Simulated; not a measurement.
# Sr4Sn2S8, r2SCAN: a self-consistent calculation at fixed positions

Program: an electronic-structure code (development build), plane waves with its own PAW datasets. The cell is a crystal's, with a point defect. It was generated, and needn't be a real material.

## Input

Lengths are in Å, energies in eV and positions fractional. Keys for the starting density, mixing and convergence are left out.

```yaml
crystal:
  lattice:
    - [-10.08457, -0.086156, -0.089933]
    - [-0.011875, -5.203581, 3.662853]
    - [0.077165, 5.277211, 3.767669]
  atoms:
    - { symbol: Sr, position: [0.99576, 0.186949, 0.238133] }
    - { symbol: Sr, position: [0.509127, 0.185438, 0.231328] }
    - { symbol: Sr, position: [0.748218, 0.481978, 0.8298] }
    - { symbol: Sr, position: [0.245147, 0.854176, 0.478685] }
    - { symbol: Sn, position: [0.750316, 0.911444, 0.471563] }
    - { symbol: S, position: [0.257522, 0.414175, 0.923401] }
    - { symbol: S, position: [0.946646, 0.107388, 0.654706] }
    - { symbol: S, position: [0.084077, 0.642888, 0.091653] }
    - { symbol: S, position: [0.55723, 0.089254, 0.658395] }
    - { symbol: S, position: [0.436176, 0.651738, 0.097482] }
    - { symbol: Sn, position: [0.767466, 0.510404, 0.397482] }
    - { symbol: S, position: [0.253646, 0.357247, 0.505516] }
    - { symbol: S, position: [0.758138, 0.964431, 0.12492] }
    - { symbol: S, position: [0.241816, 0.101295, 0.946648] }
kpoints:
  mp_grid: { grid: [2, 3, 3], shift: [0.5, 0.5, 0.5] }
magnetization:
  spin_polarized: false
scf:
  occupations: { method: fermi_dirac }
  lower_state_search: "off"
hamiltonian:
  pseudopotentials: { kind: paw }
  xc: r2scan
basis:
  ecutwfc: 500
```

## Result

- Free energy: -33557.0712 eV per cell, -2396.9337 eV per atom (its zero depends on the PAW datasets)
- Energy extrapolated to zero smearing: -33556.9688 eV per cell
- Valence electrons: 116
- k-points at the start of the run: 9
- Spin: not polarised

Electrons near each atom are the smooth valence density's integral over a sphere (radii in Å: Sr 1.40, Sn 1.40, S 1.32). The spheres may overlap, only waves up to 11 Å⁻¹ are summed, and the values aren't ionic charges.

| Atom | Electrons |
|---|---|
| Sr 1 | 8.06 |
| Sr 2 | 8.00 |
| Sr 3 | 8.04 |
| Sr 4 | 7.98 |
| Sn 5 | 12.59 |
| S 6 | 5.26 |
| S 7 | 5.35 |
| S 8 | 5.21 |
| S 9 | 5.34 |
| S 10 | 5.18 |
| Sn 11 | 12.53 |
| S 12 | 5.21 |
| S 13 | 5.46 |
| S 14 | 5.43 |

Long-wave Fourier components of the smooth valence density, as the integral over the cell of the density times exp(-iG·r), in electrons:

| h k l | d, Å | Re | Im |
|---|---|---|---|
| 1 0 0 | 10.082 | 1.58 | 14.8 |
| 0 0 1 | 6.117 | -13.8 | -15.9 |
| 0 1 0 | 6.005 | 4.93 | -8.07 |
| 1 0 -1 | 5.287 | -5.65 | -14.0 |
| 0 1 -1 | 5.239 | -11.2 | -2.97 |
| 1 0 1 | 5.175 | 2.60 | -15.6 |
| 1 -1 0 | 5.169 | 3.36 | 0.03 |
| 1 1 0 | 5.149 | -4.73 | -0.96 |
| 2 0 0 | 5.041 | -27.5 | 1.26 |
| 1 1 -1 | 4.681 | 0.06 | 1.44 |
| 1 -1 1 | 4.617 | 2.13 | 2.37 |
| 2 0 -1 | 3.937 | 15.5 | 4.51 |
| 2 -1 0 | 3.869 | 8.69 | 11.9 |
| 2 1 0 | 3.852 | 9.20 | -16.8 |

This state isn't known to be the ground state.
